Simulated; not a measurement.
# Ni2MnGe, r2SCANh: a self-consistent calculation at fixed positions

Program: an electronic-structure code (development build), plane waves with its own PAW datasets. The cell is a known structure type with other elements put in, at an estimated volume. It was generated, and needn't be a real material.

## Input

Lengths are in Å, energies in eV and positions fractional. Keys for the starting density, mixing and convergence are left out.

```yaml
crystal:
  lattice:
    - [0.0, 2.895324, 2.895324]
    - [2.895324, 0.0, 2.895324]
    - [2.895324, 2.895324, 0.0]
  atoms:
    - { symbol: Ni, position: [0.25, 0.25, 0.25] }
    - { symbol: Ni, position: [0.75, 0.75, 0.75] }
    - { symbol: Mn, position: [0.0, 0.0, 0.0] }
    - { symbol: Ge, position: [0.5, 0.5, 0.5] }
kpoints:
  mp_grid: { grid: [3, 3, 3], shift: [0, 0, 0] }
magnetization:
  spin_polarized: false
scf:
  occupations: { method: fermi_dirac }
hamiltonian:
  pseudopotentials: { kind: paw }
  xc: r2scanh
basis:
  ecutwfc: 500
```

## Result

The hybrid ran on the mesh above. Its free energy and density were then corrected to a 5×5×5 mesh, by adding the change that an r2SCAN run showed between the two meshes.

- Free energy: -19891.7980 eV per cell, -4972.9495 eV per atom (its zero depends on the PAW datasets)
- Valence electrons: 65
- k-points at the start of the run: 4
- Spin: not polarised

Electrons near each atom are the smooth valence density's integral over a sphere (radii in Å: Ni 1.38, Mn 1.40, Ge 1.40). The spheres may overlap, only waves up to 11 Å⁻¹ are summed, and the values aren't ionic charges.

| Atom | Electrons |
|---|---|
| Ni 1 | 17.83 |
| Ni 2 | 17.83 |
| Mn 3 | 14.52 |
| Ge 4 | 13.09 |

Long-wave Fourier components of the smooth valence density, as the integral over the cell of the density times exp(-iG·r), in electrons:

| h k l | d, Å | Re | Im |
|---|---|---|---|
| 0 0 1 | 3.343 | 0.87 | 0.00 |
| 0 1 0 | 3.343 | 0.87 | 0.00 |
| 1 0 0 | 3.343 | 0.87 | 0.00 |
| 1 1 1 | 3.343 | 0.87 | 0.00 |
| 0 1 1 | 2.895 | -7.24 | 0.00 |
| 1 0 1 | 2.895 | -7.24 | 0.00 |
| 1 1 0 | 2.895 | -7.24 | 0.00 |
| 0 1 -1 | 2.047 | 36.5 | 0.00 |
| 1 0 -1 | 2.047 | 36.5 | 0.00 |
| 1 1 2 | 2.047 | 36.5 | 0.00 |
| 1 2 1 | 2.047 | 36.5 | 0.00 |
| 1 -1 0 | 2.047 | 36.5 | 0.00 |
| 2 1 1 | 2.047 | 36.5 | 0.00 |
| 0 1 2 | 1.746 | -0.07 | 0.00 |

This state isn't known to be the ground state. Spin polarisation was switched off, and a magnetic state may lie much lower.
